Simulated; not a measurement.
# LaGe2Rh2, a composed functional: a self-consistent calculation at fixed positions

Program: an electronic-structure code (development build), plane waves with its own PAW datasets. The cell is a known structure type with other elements put in, then strained and with its atoms displaced. It was generated, and needn't be a real material.

## Input

Lengths are in Å, energies in eV and positions fractional. Keys for the starting density, mixing and convergence are left out.

```yaml
crystal:
  lattice:
    - [-0.118241, 4.324126, 0.044819]
    - [4.259856, -0.118241, -0.027819]
    - [2.103456, 2.050341, -4.912738]
  atoms:
    - { symbol: La, position: [0.905626, 0.922774, 0.085094] }
    - { symbol: Ge, position: [0.333377, 0.379363, 0.239142] }
    - { symbol: Ge, position: [0.628231, 0.65697, 0.804838] }
    - { symbol: Rh, position: [0.763846, 0.268355, 0.458348] }
    - { symbol: Rh, position: [0.223736, 0.730733, 0.471504] }
kpoints:
  mp_grid: { grid: [3, 3, 2], shift: [0, 0, 0] }
magnetization:
  spin_polarized: false
scf:
  occupations: { method: fermi_dirac }
hamiltonian:
  pseudopotentials: { kind: paw }
  xc:
    exchange: pbe
    correlation: pbe
    exx: [{ coeff: 0.349, omega: 0.708 }, { coeff: 0.095 }]
basis:
  ecutwfc: 420
```

## Result

The hybrid ran on the mesh above. Its free energy and density were then corrected to a 5×5×4 mesh, by adding the change that a PBE run showed between the two meshes.

- Free energy: -27661.2326 eV per cell, -5532.2465 eV per atom (its zero depends on the PAW datasets)
- Valence electrons: 73
- k-points at the start of the run: 10
- Spin: not polarised

Electrons near each atom are the smooth valence density's integral over a sphere (radii in Å: La 1.40, Ge 1.40, Rh 1.40). The spheres may overlap, only waves up to 11 Å⁻¹ are summed, and the values aren't ionic charges.

| Atom | Electrons |
|---|---|
| La 1 | 8.40 |
| Ge 2 | 13.82 |
| Ge 3 | 13.28 |
| Rh 4 | 16.56 |
| Rh 5 | 16.51 |

Long-wave Fourier components of the smooth valence density, as its integral over the cell times exp(-iG·r), in electrons:

| h k l | d, Å | Re | Im |
|---|---|---|---|
| 0 0 1 | 4.920 | -16.6 | -10.6 |
| 1 0 0 | 3.985 | -5.03 | 1.88 |
| 1 0 1 | 3.925 | -16.3 | 0.14 |
| 0 1 1 | 3.923 | -11.0 | 5.01 |
| 0 1 0 | 3.888 | -12.0 | 4.34 |
| 1 -1 0 | 3.118 | 1.21 | 4.28 |
| 1 1 1 | 2.951 | 0.39 | -5.72 |
| 1 -1 -1 | 2.662 | 23.9 | -0.70 |
| 1 0 -1 | 2.638 | 9.54 | 6.42 |
| 0 1 2 | 2.613 | 6.49 | -3.85 |
| 1 -1 1 | 2.606 | 25.5 | 3.98 |
| 1 0 2 | 2.587 | 7.27 | -1.55 |
| 0 1 -1 | 2.582 | 15.2 | 2.11 |
| 1 1 0 | 2.537 | 15.1 | 3.16 |

This state isn't known to be the ground state.
